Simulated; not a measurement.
# Eu2LiF6Co, r2SCAN: a self-consistent calculation at fixed positions

Program: an electronic-structure code (development build), plane waves with its own PAW datasets. The cell is a known structure type with other elements put in, at an estimated volume. It was generated, and needn't be a real material.

## Input

Lengths are in Å, energies in eV and positions fractional. Keys for the starting density, mixing and convergence are left out.

```yaml
crystal:
  lattice:
    - [0.0, 4.05206361, 4.05206361]
    - [4.05206361, 0.0, 4.05206361]
    - [4.05206361, 4.05206361, 0.0]
  atoms:
    - { symbol: Eu, position: [0.25, 0.25, 0.25] }
    - { symbol: Eu, position: [0.75, 0.75, 0.75] }
    - { symbol: Li, position: [0.5, 0.5, 0.5] }
    - { symbol: F, position: [0.76, 0.24, 0.24] }
    - { symbol: F, position: [0.24, 0.76, 0.24] }
    - { symbol: F, position: [0.24, 0.76, 0.76] }
    - { symbol: F, position: [0.76, 0.24, 0.76] }
    - { symbol: F, position: [0.24, 0.24, 0.76] }
    - { symbol: F, position: [0.76, 0.76, 0.24] }
    - { symbol: Co, position: [0.0, 0.0, 0.0] }
kpoints:
  mp_grid: { grid: [4, 4, 4], shift: [0.0, 0.0, 0.0] }
magnetization:
  spin_polarized: true
scf:
  occupations: { method: cold, width: 0.1615 }
hamiltonian:
  pseudopotentials: { kind: paw }
  xc: r2scan
basis:
  ecutwfc: 500
```

## Result

- Free energy: -27768.2296 eV per cell, -2776.8230 eV per atom (its zero depends on the PAW datasets)
- Energy extrapolated to zero smearing: -27768.2270 eV per cell
- Valence electrons: 96
- k-points at the start of the run: 36 (the crystal's symmetry wasn't imposed)
- Spin: collinear
- Total spin moment of the cell: about 11.9 μB

Electrons near each atom are the smooth valence density's integral over a sphere (radii in Å: Eu 1.40, Li 1.40, F 0.96, Co 1.39). The spheres may overlap, only waves up to 11 Å⁻¹ are summed, and the values aren't ionic charges. The spin moments are the program's own, from other spheres that don't overlap.

| Atom | Electrons | Spin moment, μB |
|---|---|---|
| Eu 1 | 14.73 | 6.94 |
| Eu 2 | 14.73 | 6.94 |
| Li 3 | 3.12 | -0.01 |
| F 4 | 6.75 | -0.03 |
| F 5 | 6.75 | -0.03 |
| F 6 | 6.75 | -0.03 |
| F 7 | 6.75 | -0.03 |
| F 8 | 6.75 | -0.03 |
| F 9 | 6.75 | -0.03 |
| Co 10 | 17.47 | -2.00 |

Long-wave Fourier components of the smooth valence density, as its integral over the cell times exp(-iG·r), in electrons:

| h k l | d, Å | Re | Im |
|---|---|---|---|
| 0 0 1 | 4.679 | 14.9 | 0.00 |
| 0 1 0 | 4.679 | 14.9 | 0.00 |
| 1 0 0 | 4.679 | 14.9 | 0.00 |
| 1 1 1 | 4.679 | 14.9 | 0.00 |
| 0 1 1 | 4.052 | 4.83 | 0.00 |
| 1 0 1 | 4.052 | 4.83 | 0.00 |
| 1 1 0 | 4.052 | 4.83 | 0.00 |
| 0 1 -1 | 2.865 | 22.5 | 0.00 |
| 1 0 -1 | 2.865 | 22.5 | 0.00 |
| 1 1 2 | 2.865 | 22.5 | 0.00 |
| 1 -1 0 | 2.865 | 22.5 | 0.00 |
| 1 2 1 | 2.865 | 22.5 | 0.00 |
| 2 1 1 | 2.865 | 22.5 | 0.00 |
| 0 1 2 | 2.443 | 9.04 | 0.00 |

This state isn't known to be the ground state.
